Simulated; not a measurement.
# Sr2RuO9YBaFe2, a composed functional +U: a self-consistent calculation at fixed positions

Program: an electronic-structure code (development build), plane waves with its own PAW datasets. The cell is a stack of two films. It was generated, and needn't be a real material.

## Input

Lengths are in Å, energies in eV and positions fractional. Keys for the starting density, mixing and convergence are left out.

```yaml
crystal:
  lattice:
    - [3.921724, 0.008518, 0.028485]
    - [-0.00854, -4.007654, -0.029445]
    - [0.110133, 0.113556, 15.031766]
  atoms:
    - { symbol: Sr, position: [0.284591, 0.854808, 0.089916] }
    - { symbol: Sr, position: [0.302657, 0.931932, 0.322113] }
    - { symbol: Ru, position: [0.772237, 0.436182, 0.206224], spin: 2.0 }
    - { symbol: O, position: [0.247632, 0.4026, 0.210539] }
    - { symbol: O, position: [0.761549, 0.870084, 0.209532] }
    - { symbol: O, position: [0.815168, 0.394973, 0.336475] }
    - { symbol: O, position: [0.797768, 0.367747, 0.077525] }
    - { symbol: "Y", position: [0.908527, 0.937108, 0.777015] }
    - { symbol: Ba, position: [0.912829, 0.00846, 0.513106] }
    - { symbol: Fe, position: [0.366466, 0.486601, 0.664342], spin: 4.0 }
    - { symbol: Fe, position: [0.419639, 0.518265, 0.89103], spin: 4.0 }
    - { symbol: O, position: [0.380221, 0.449548, 0.520594] }
    - { symbol: O, position: [0.894107, 0.489637, 0.673606] }
    - { symbol: O, position: [0.936741, 0.449232, 0.864272] }
    - { symbol: O, position: [0.372825, 0.976709, 0.68653] }
    - { symbol: O, position: [0.406581, 0.946055, 0.872046] }
kpoints:
  mp_grid: { grid: [5, 5, 2], shift: [0.5, 0.0, 0.5] }
magnetization:
  spin_polarized: true
scf:
  occupations: { method: fermi_dirac }
hamiltonian:
  pseudopotentials: { kind: paw }
  xc: { exchange: rpbe, correlation: lda }
  hubbard:
    projectors: all-electron-ortho-atomic
    sites:
      - { species: Fe, l: d, u_eff: 2.64 }
      - { species: Ru, l: d, u_eff: 1.41 }
basis:
  ecutwfc: 420
```

## Result

- Free energy: -37270.5809 eV per cell, -2329.4113 eV per atom (its zero depends on the PAW datasets)
- Energy extrapolated to zero smearing: -37270.5263 eV per cell
- Valence electrons: 143
- k-points at the start of the run: 25
- Spin: collinear
- Total spin moment of the cell: about 10.0 μB

Electrons near each atom are the smooth valence density's integral over a sphere (radii in Å: Sr 1.40, Ru 1.40, O 0.95, Y 1.40, Ba 1.40, Fe 1.40). The spheres may overlap, only waves up to 11 Å⁻¹ are summed, and the values aren't ionic charges. The spin moments are the program's own, from other spheres that don't overlap.

| Atom | Electrons | Spin moment, μB |
|---|---|---|
| Sr 1 | 8.04 | 0.00 |
| Sr 2 | 8.09 | 0.01 |
| Ru 3 | 16.28 | 0.89 |
| O 4 | 5.84 | 0.11 |
| O 5 | 5.91 | 0.14 |
| O 6 | 5.67 | 0.12 |
| O 7 | 5.66 | 0.16 |
| Y 8 | 8.89 | 0.01 |
| Ba 9 | 7.41 | 0.00 |
| Fe 10 | 15.81 | 3.22 |
| Fe 11 | 15.95 | 2.94 |
| O 12 | 5.62 | 0.13 |
| O 13 | 5.76 | 0.12 |
| O 14 | 5.73 | 0.10 |
| O 15 | 5.76 | 0.11 |
| O 16 | 5.78 | 0.13 |

Long-wave Fourier components of the smooth valence density, as its integral over the cell times exp(-iG·r), in electrons:

| h k l | d, Å | Re | Im |
|---|---|---|---|
| 0 0 1 | 15.029 | 6.80 | 6.77 |
| 0 0 2 | 7.515 | -31.2 | -9.38 |
| 0 0 3 | 5.010 | -10.9 | 19.0 |
| 0 1 0 | 4.007 | -29.1 | -1.89 |
| 1 0 0 | 3.921 | -10.1 | -4.71 |
| 0 1 -1 | 3.886 | 1.15 | 8.04 |
| 0 1 1 | 3.858 | -11.0 | 0.35 |
| 1 0 1 | 3.808 | 15.3 | -6.53 |
| 1 0 -1 | 3.781 | -22.1 | 13.6 |
| 0 0 4 | 3.757 | -15.5 | 14.6 |
| 0 1 -2 | 3.558 | 8.18 | -8.16 |
| 0 1 2 | 3.514 | 1.48 | 6.61 |
| 1 0 2 | 3.497 | -2.72 | -10.3 |
| 1 0 -2 | 3.456 | -6.02 | -5.64 |

This state isn't known to be the ground state.
